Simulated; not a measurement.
# Co2TaGa, HSE06: a self-consistent calculation at fixed positions

Program: an electronic-structure code (development build), plane waves with its own PAW datasets. The cell is strained, with displaced atoms. It was generated, and needn't be a real material.

## Input

Lengths are in Å, energies in eV and positions fractional. Keys for the starting density, mixing and convergence are left out.

```yaml
crystal:
  lattice:
    - [-0.079697, 2.967081, 2.903152]
    - [2.902788, -0.085571, 2.909026]
    - [2.924667, 2.994835, -0.107451]
  atoms:
    - { symbol: Co, position: [0.260378, 0.271439, 0.229578] }
    - { symbol: Co, position: [0.757661, 0.681167, 0.790146] }
    - { symbol: Ta, position: [0.506879, 0.525936, 0.482108] }
    - { symbol: Ga, position: [0.985521, 0.003917, 0.00304] }
kpoints:
  mp_grid: { grid: [4, 3, 3], shift: [0, 0, 0] }
magnetization:
  spin_polarized: false
scf:
  occupations: { method: fermi_dirac }
hamiltonian:
  pseudopotentials: { kind: paw }
  xc: hse06
basis:
  ecutwfc: 420
```

## Result

The hybrid ran on the mesh above. Its free energy and density were then corrected to a 5×5×5 mesh, by adding the change that a PBE run showed between the two meshes.

- Free energy: -23964.1371 eV per cell, -5991.0343 eV per atom (its zero depends on the PAW datasets)
- Valence electrons: 60
- k-points at the start of the run: 19
- Spin: not polarised

Electrons near each atom are the smooth valence density's integral over a sphere (radii in Å: Co 1.39, Ta 1.40, Ga 1.40). The spheres may overlap, only waves up to 11 Å⁻¹ are summed, and the values aren't ionic charges.

| Atom | Electrons |
|---|---|
| Co 1 | 17.17 |
| Co 2 | 17.23 |
| Ta 3 | 11.33 |
| Ga 4 | 12.48 |

Long-wave Fourier components of the smooth valence density, as the integral over the cell of the density times exp(-iG·r), in electrons:

| h k l | d, Å | Re | Im |
|---|---|---|---|
| 0 0 1 | 3.499 | 7.41 | -1.39 |
| 0 1 0 | 3.463 | -5.26 | -0.13 |
| 1 0 0 | 3.457 | 1.95 | 1.23 |
| 1 1 1 | 3.334 | 5.09 | 1.24 |
| 1 0 1 | 3.022 | -9.21 | 4.12 |
| 1 1 0 | 2.957 | -8.76 | -2.98 |
| 0 1 1 | 2.952 | -9.65 | -2.93 |
| 0 1 -1 | 2.155 | 28.8 | 2.71 |
| 1 -1 0 | 2.133 | 30.1 | -2.69 |
| 1 0 -1 | 2.127 | 30.8 | 0.32 |
| 1 1 2 | 2.090 | 30.6 | -0.36 |
| 2 1 1 | 2.074 | 30.2 | -0.03 |
| 1 2 1 | 2.054 | 28.4 | 2.51 |
| 1 -1 1 | 1.839 | 11.3 | -2.12 |

This state isn't known to be the ground state. Spin polarisation was switched off, and a magnetic state may lie much lower.
